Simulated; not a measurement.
# CrH2, r2SCAN +U: a self-consistent calculation at fixed positions

Program: an electronic-structure code (development build), plane waves with its own PAW datasets. The cell is a crystal's, with a point defect. It was generated, and needn't be a real material.

## Input

Lengths are in Å, energies in eV and positions fractional. Keys for the starting density, mixing and convergence are left out.

```yaml
crystal:
  lattice:
    - [-0.001897, 1.93967, 1.951523]
    - [1.940149, 0.004132, 1.945494]
    - [1.953972, 1.947464, -0.009691]
  atoms:
    - { symbol: Cr, position: [0.32421, 0.280906, 0.173262] }
    - { symbol: H, position: [0.808794, 0.73223, 0.786951] }
    - { symbol: H, position: [0.003729, 0.053154, 0.075493] }
kpoints:
  mp_grid: { grid: [8, 8, 8], shift: [0.5, 0.5, 0.0] }
magnetization:
  spin_polarized: true
scf:
  occupations: { method: fermi_dirac }
hamiltonian:
  pseudopotentials: { kind: paw }
  xc: r2scan
  hubbard:
    projectors: all-electron-ortho-atomic
    sites: [{ species: Cr, l: d, u_eff: 1.93 }]
basis:
  ecutwfc: 500
```

## Result

- Free energy: -3411.2289 eV per cell, -1137.0763 eV per atom (its zero depends on the PAW datasets)
- Energy extrapolated to zero smearing: -3411.2092 eV per cell
- Valence electrons: 16
- k-points at the start of the run: 256
- Spin: collinear
- Total spin moment of the cell: about 2.5 μB

Electrons near each atom are the smooth valence density's integral over a sphere (radii in Å: Cr 1.40, H 0.66). The spheres may overlap, only waves up to 11 Å⁻¹ are summed, and the values aren't ionic charges. The spin moments are the program's own, from other spheres that don't overlap.

| Atom | Electrons | Spin moment, μB |
|---|---|---|
| Cr 1 | 14.45 | 1.64 |
| H 2 | 0.74 | -0.05 |
| H 3 | 0.91 | -0.03 |

Eigenvalues of the Hubbard occupation matrices (spin up; spin down):

- Cr 1 3d: 0.70 0.79 0.80 0.87 0.89; 0.17 0.18 0.28 0.34 0.38

Long-wave Fourier components of the smooth valence density, as the integral over the cell of the density times exp(-iG·r), in electrons:

| h k l | d, Å | Re | Im |
|---|---|---|---|
| 0 0 1 | 2.261 | 4.11 | -6.49 |
| 1 0 0 | 2.249 | -2.69 | -6.23 |
| 1 1 1 | 2.246 | 1.40 | 6.54 |
| 0 1 0 | 2.240 | -1.03 | -7.03 |
| 1 1 0 | 1.953 | -5.06 | 3.90 |
| 0 1 1 | 1.948 | -6.26 | -2.12 |
| 1 0 1 | 1.942 | -6.34 | -0.09 |
| 1 0 -1 | 1.385 | 2.74 | -3.09 |
| 1 1 2 | 1.379 | 3.92 | 0.76 |
| 0 1 -1 | 1.378 | 3.48 | -2.31 |
| 2 1 1 | 1.376 | 3.38 | -2.68 |
| 1 2 1 | 1.374 | 3.88 | -1.73 |
| 1 -1 0 | 1.371 | 4.13 | -1.05 |
| 1 1 -1 | 1.181 | -2.29 | -0.98 |

This state isn't known to be the ground state.
